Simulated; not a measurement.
# V6Mo2, PBE +U: a self-consistent calculation at fixed positions

Program: an electronic-structure code (development build), plane waves with its own PAW datasets. The cell is a known structure type with other elements put in, at an estimated volume. It was generated, and needn't be a real material.

## Input

Lengths are in Å, energies in eV and positions fractional. Keys for the starting density, mixing and convergence are left out.

```yaml
crystal:
  lattice:
    - [5.363315, 0.0, 0.0]
    - [0.0, 4.477902, 0.0]
    - [0.0, 0.0, 4.710906]
  atoms:
    - { symbol: V, position: [0.25, 0.0, 0.157], spin: 2.0 }
    - { symbol: V, position: [0.75, 0.0, 0.157], spin: -2.0 }
    - { symbol: V, position: [0.75, 0.5, 0.843], spin: 2.0 }
    - { symbol: V, position: [0.25, 0.5, 0.843], spin: -2.0 }
    - { symbol: V, position: [0.0, 0.5, 0.343], spin: 2.0 }
    - { symbol: V, position: [0.5, 0.0, 0.657], spin: -2.0 }
    - { symbol: Mo, position: [0.0, 0.0, 0.657], spin: -2.0 }
    - { symbol: Mo, position: [0.5, 0.5, 0.343], spin: 2.0 }
kpoints:
  mp_grid: { grid: [4, 4, 4], shift: [0.0, 0.5, 0.0] }
magnetization:
  spin_polarized: true
scf:
  occupations: { method: fermi_dirac, width: 0.0256 }
hamiltonian:
  pseudopotentials: { kind: paw }
  xc: pbe
  hubbard:
    sites: [{ species: V, l: d, u_eff: 2.84 }]
    projectors: all-electron-ortho-atomic
basis:
  ecutwfc: 420
```

## Result

- Free energy: -27366.0685 eV per cell, -3420.7586 eV per atom (its zero depends on the PAW datasets)
- Energy extrapolated to zero smearing: -27366.0586 eV per cell
- Valence electrons: 106
- k-points at the start of the run: 20
- Spin: collinear
- Total spin moment of the cell: about 0.0 μB

Electrons near each atom are the smooth valence density's integral over a sphere (radii in Å: V 1.40, Mo 1.40). The spheres may overlap, only waves up to 11 Å⁻¹ are summed, and the values aren't ionic charges. The spin moments are the program's own, from other spheres that don't overlap.

| Atom | Electrons | Spin moment, μB |
|---|---|---|
| V 1 | 12.49 | 2.12 |
| V 2 | 12.49 | -2.17 |
| V 3 | 12.49 | 2.17 |
| V 4 | 12.49 | -2.12 |
| V 5 | 12.50 | 2.15 |
| V 6 | 12.50 | -2.15 |
| Mo 7 | 12.96 | -0.01 |
| Mo 8 | 12.96 | 0.01 |

Long-wave Fourier components of the smooth valence density, as its integral over the cell times exp(-iG·r), in electrons:

| h k l | d, Å | Re | Im |
|---|---|---|---|
| 1 0 0 | 5.363 | 0.00 | -0.03 |
| 0 0 1 | 4.711 | -0.15 | 0.00 |
| 1 0 1 | 3.539 | 0.00 | -0.48 |
| 1 0 -1 | 3.539 | 0.00 | 0.45 |
| 1 1 0 | 3.437 | -0.67 | 0.00 |
| 1 -1 0 | 3.437 | -0.67 | 0.00 |
| 0 1 1 | 3.246 | 0.00 | -0.80 |
| 0 1 -1 | 3.246 | 0.00 | 0.80 |
| 1 1 1 | 2.777 | 0.89 | 0.00 |
| 1 1 -1 | 2.777 | 0.86 | 0.00 |
| 1 -1 1 | 2.777 | 0.89 | 0.00 |
| 1 -1 -1 | 2.777 | 0.86 | 0.00 |
| 2 0 0 | 2.682 | -1.59 | 0.00 |
| 0 0 2 | 2.356 | -20.5 | 0.00 |

This state isn't known to be the ground state.
